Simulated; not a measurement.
# SrN2, a composed functional: a self-consistent calculation at fixed positions

Program: an electronic-structure code (development build), plane waves with its own PAW datasets. The cell matches entry 1534678 of the Crystallography Open Database, at 1.039 times its volume per atom.

## Input

Lengths are in Å, energies in eV and positions fractional. Keys for the starting density, mixing and convergence are left out.

```yaml
crystal:
  lattice:
    - [-1.93050548, 1.93050548, 3.18177122]
    - [1.93050548, -1.93050548, 3.18177122]
    - [1.93050548, 1.93050548, -3.18177122]
  atoms:
    - { symbol: Sr, position: [0.0, 0.0, 0.0] }
    - { symbol: "N", position: [0.4024, 0.4024, 0.0] }
    - { symbol: "N", position: [0.5976, 0.5976, 0.0] }
kpoints:
  mp_grid: { grid: [5, 5, 7], shift: [0.0, 0.0, 0.0] }
magnetization:
  spin_polarized: false
scf:
  occupations: { method: fermi_dirac, width: 0.024 }
  lower_state_search: "off"
hamiltonian:
  pseudopotentials: { kind: paw }
  xc: { exchange: pbe, correlation: pbe }
basis:
  ecutwfc: 420
```

## Result

- Free energy: -4313.6559 eV per cell, -1437.8853 eV per atom (its zero depends on the PAW datasets)
- Energy extrapolated to zero smearing: -4313.6545 eV per cell
- Valence electrons: 20
- k-points at the start of the run: 54
- Spin: not polarised

Electrons near each atom are the smooth valence density's integral over a sphere (radii in Å: Sr 1.40, N 1.02). The spheres may overlap, only waves up to 11 Å⁻¹ are summed, and the values aren't ionic charges.

| Atom | Electrons |
|---|---|
| Sr 1 | 8.10 |
| N 2 | 5.32 |
| N 3 | 5.32 |

Long-wave Fourier components of the smooth valence density, as its integral over the cell times exp(-iG·r), in electrons:

| h k l | d, Å | Re | Im |
|---|---|---|---|
| 0 1 0 | 3.301 | -0.64 | 0.00 |
| 1 0 -1 | 3.301 | -0.64 | 0.00 |
| 0 1 -1 | 3.301 | -0.64 | 0.00 |
| 1 0 0 | 3.301 | -0.64 | 0.00 |
| 1 1 -1 | 3.182 | 6.91 | 0.00 |
| 1 -1 0 | 2.730 | 10.3 | 0.00 |
| 0 0 1 | 2.730 | 10.3 | 0.00 |
| 0 2 -1 | 2.072 | 3.90 | 0.00 |
| 1 1 0 | 2.072 | 3.90 | 0.00 |
| 1 1 -2 | 2.072 | 3.90 | 0.00 |
| 2 0 -1 | 2.072 | 3.90 | 0.00 |
| 1 -1 -1 | 1.931 | 5.81 | 0.00 |
| 1 -1 1 | 1.931 | 5.81 | 0.00 |
| 1 2 -1 | 1.859 | 2.99 | 0.00 |

This state isn't known to be the ground state.
